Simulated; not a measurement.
# Er2Si6Mo2, a composed functional: a self-consistent calculation at fixed positions

Program: an electronic-structure code (development build), plane waves with its own PAW datasets. The cell is a known structure type with other elements put in, at an estimated volume. It was generated, and needn't be a real material.

## Input

Lengths are in Å, energies in eV and positions fractional. Keys for the starting density, mixing and convergence are left out.

```yaml
crystal:
  lattice:
    - [7.795904, 0.0, 0.0]
    - [0.0, 3.618149, 0.0]
    - [-1.24576, 0.0, 6.068853]
  atoms:
    - { symbol: Er, position: [0.2909, 0.25, 0.8236] }
    - { symbol: Er, position: [0.7091, 0.75, 0.1764] }
    - { symbol: Si, position: [0.992, 0.25, 0.41] }
    - { symbol: Si, position: [0.008, 0.75, 0.59] }
    - { symbol: Mo, position: [0.7783, 0.25, 0.6903] }
    - { symbol: Mo, position: [0.2217, 0.75, 0.3097] }
    - { symbol: Si, position: [0.996, 0.25, 0.085] }
    - { symbol: Si, position: [0.004, 0.75, 0.915] }
    - { symbol: Si, position: [0.475, 0.25, 0.416] }
    - { symbol: Si, position: [0.525, 0.75, 0.584] }
kpoints:
  mp_grid: { grid: [3, 5, 3], shift: [0.0, 0.5, 0.0] }
magnetization:
  spin_polarized: false
scf:
  occupations: { method: fermi_dirac }
  lower_state_search: "off"
hamiltonian:
  pseudopotentials: { kind: paw }
  xc:
    exchange: { pbe: { weight: 1.0, kappa: 1.234, mu: 0.2078 } }
    correlation: pbesol
basis:
  ecutwfc: 420
```

## Result

- Free energy: -37931.1204 eV per cell, -3793.1120 eV per atom (its zero depends on the PAW datasets)
- Energy extrapolated to zero smearing: -37930.5735 eV per cell
- Valence electrons: 96
- k-points at the start of the run: 15
- Spin: not polarised

Electrons near each atom are the smooth valence density's integral over a sphere (radii in Å: Er 1.40, Si 1.40, Mo 1.40). The spheres may overlap, only waves up to 11 Å⁻¹ are summed, and the values aren't ionic charges.

| Atom | Electrons |
|---|---|
| Er 1 | 20.06 |
| Er 2 | 20.06 |
| Si 3 | 4.44 |
| Si 4 | 4.44 |
| Mo 5 | 12.72 |
| Mo 6 | 12.72 |
| Si 7 | 4.46 |
| Si 8 | 4.46 |
| Si 9 | 4.03 |
| Si 10 | 4.03 |

Long-wave Fourier components of the smooth valence density, as its integral over the cell times exp(-iG·r), in electrons:

| h k l | d, Å | Re | Im |
|---|---|---|---|
| 1 0 0 | 7.637 | 0.83 | 0.00 |
| 0 0 1 | 6.069 | 3.56 | 0.00 |
| 1 0 -1 | 5.298 | -12.5 | 0.00 |
| 1 0 1 | 4.345 | 9.93 | 0.00 |
| 2 0 0 | 3.818 | -35.9 | 0.00 |
| 2 0 -1 | 3.572 | 10.3 | 0.00 |
| 1 1 0 | 3.270 | -13.2 | 0.00 |
| 1 -1 0 | 3.270 | 13.2 | 0.00 |
| 0 1 1 | 3.108 | 37.7 | 0.00 |
| 0 1 -1 | 3.108 | -37.7 | 0.00 |
| 1 0 -2 | 3.037 | -29.9 | 0.00 |
| 0 0 2 | 3.034 | -25.9 | 0.00 |
| 1 1 -1 | 2.988 | -12.5 | 0.00 |
| 1 -1 -1 | 2.988 | 12.5 | 0.00 |

This state isn't known to be the ground state.
